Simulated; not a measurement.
# Ag3Ge2CaZnCl3, a composed functional: a self-consistent calculation at fixed positions

Program: an electronic-structure code (development build), plane waves with its own PAW datasets. The cell is a stack of two films. It was generated, and needn't be a real material.

## Input

Lengths are in Å, energies in eV and positions fractional. Keys for the starting density, mixing and convergence are left out.

```yaml
crystal:
  lattice:
    - [4.537382, 0.001532, 0.005723]
    - [0.001532, 4.546925, 0.039233]
    - [0.014047, 0.096304, 11.079096]
  atoms:
    - { symbol: Ag, position: [0.969837, 0.648903, 0.358318] }
    - { symbol: Ag, position: [0.445252, 0.119732, 0.381631] }
    - { symbol: Ge, position: [0.435469, 0.593488, 0.293434] }
    - { symbol: Ge, position: [0.479153, 0.616994, 0.063559] }
    - { symbol: Ca, position: [0.939325, 0.073608, 0.162269] }
    - { symbol: Zn, position: [0.20145, 0.790945, 0.848293] }
    - { symbol: Ag, position: [0.79803, 0.306212, 0.629106] }
    - { symbol: Cl, position: [0.261997, 0.775458, 0.628151] }
    - { symbol: Cl, position: [0.729499, 0.81171, 0.857195] }
    - { symbol: Cl, position: [0.217553, 0.288886, 0.863667] }
kpoints:
  mp_grid: { grid: [4, 4, 2], shift: [0.0, 0.5, 0.5] }
magnetization:
  spin_polarized: false
scf:
  occupations: { method: fermi_dirac }
  lower_state_search: "off"
hamiltonian:
  pseudopotentials: { kind: paw }
  xc:
    exchange: { pbe: { weight: 1.0, kappa: 0.63, mu: 0.1354 } }
    correlation: { pbe: { weight: 1.0, beta: 0.0808 } }
basis:
  ecutwfc: 420
```

## Result

- Free energy: -39292.2669 eV per cell, -3929.2267 eV per atom (its zero depends on the PAW datasets)
- Energy extrapolated to zero smearing: -39292.2068 eV per cell
- Valence electrons: 128
- k-points at the start of the run: 16
- Spin: not polarised

Electrons near each atom are the smooth valence density's integral over a sphere (radii in Å: Ag 1.40, Ge 1.40, Ca 1.40, Zn 1.40, Cl 1.28). The spheres may overlap, only waves up to 11 Å⁻¹ are summed, and the values aren't ionic charges.

| Atom | Electrons |
|---|---|
| Ag 1 | 18.20 |
| Ag 2 | 18.08 |
| Ge 3 | 13.35 |
| Ge 4 | 12.69 |
| Ca 5 | 8.33 |
| Zn 6 | 11.63 |
| Ag 7 | 17.69 |
| Cl 8 | 6.12 |
| Cl 9 | 6.33 |
| Cl 10 | 6.28 |

Long-wave Fourier components of the smooth valence density, as its integral over the cell times exp(-iG·r), in electrons:

| h k l | d, Å | Re | Im |
|---|---|---|---|
| 0 0 1 | 11.078 | -13.4 | -15.2 |
| 0 0 2 | 5.539 | -14.3 | 22.2 |
| 0 1 0 | 4.546 | -11.0 | 12.7 |
| 1 0 0 | 4.537 | -7.22 | -5.43 |
| 0 1 1 | 4.232 | 8.54 | 21.0 |
| 1 0 1 | 4.202 | -7.42 | 3.75 |
| 1 0 -1 | 4.195 | -0.41 | -21.5 |
| 0 1 -1 | 4.181 | -7.58 | 9.33 |
| 0 0 3 | 3.693 | 24.4 | -1.63 |
| 0 1 2 | 3.544 | -17.5 | 0.33 |
| 1 0 2 | 3.514 | 15.9 | -0.72 |
| 1 0 -2 | 3.506 | -29.2 | 5.88 |
| 0 1 -2 | 3.485 | 19.9 | -9.57 |
| 1 1 0 | 3.213 | 17.5 | -1.13 |

This state isn't known to be the ground state.
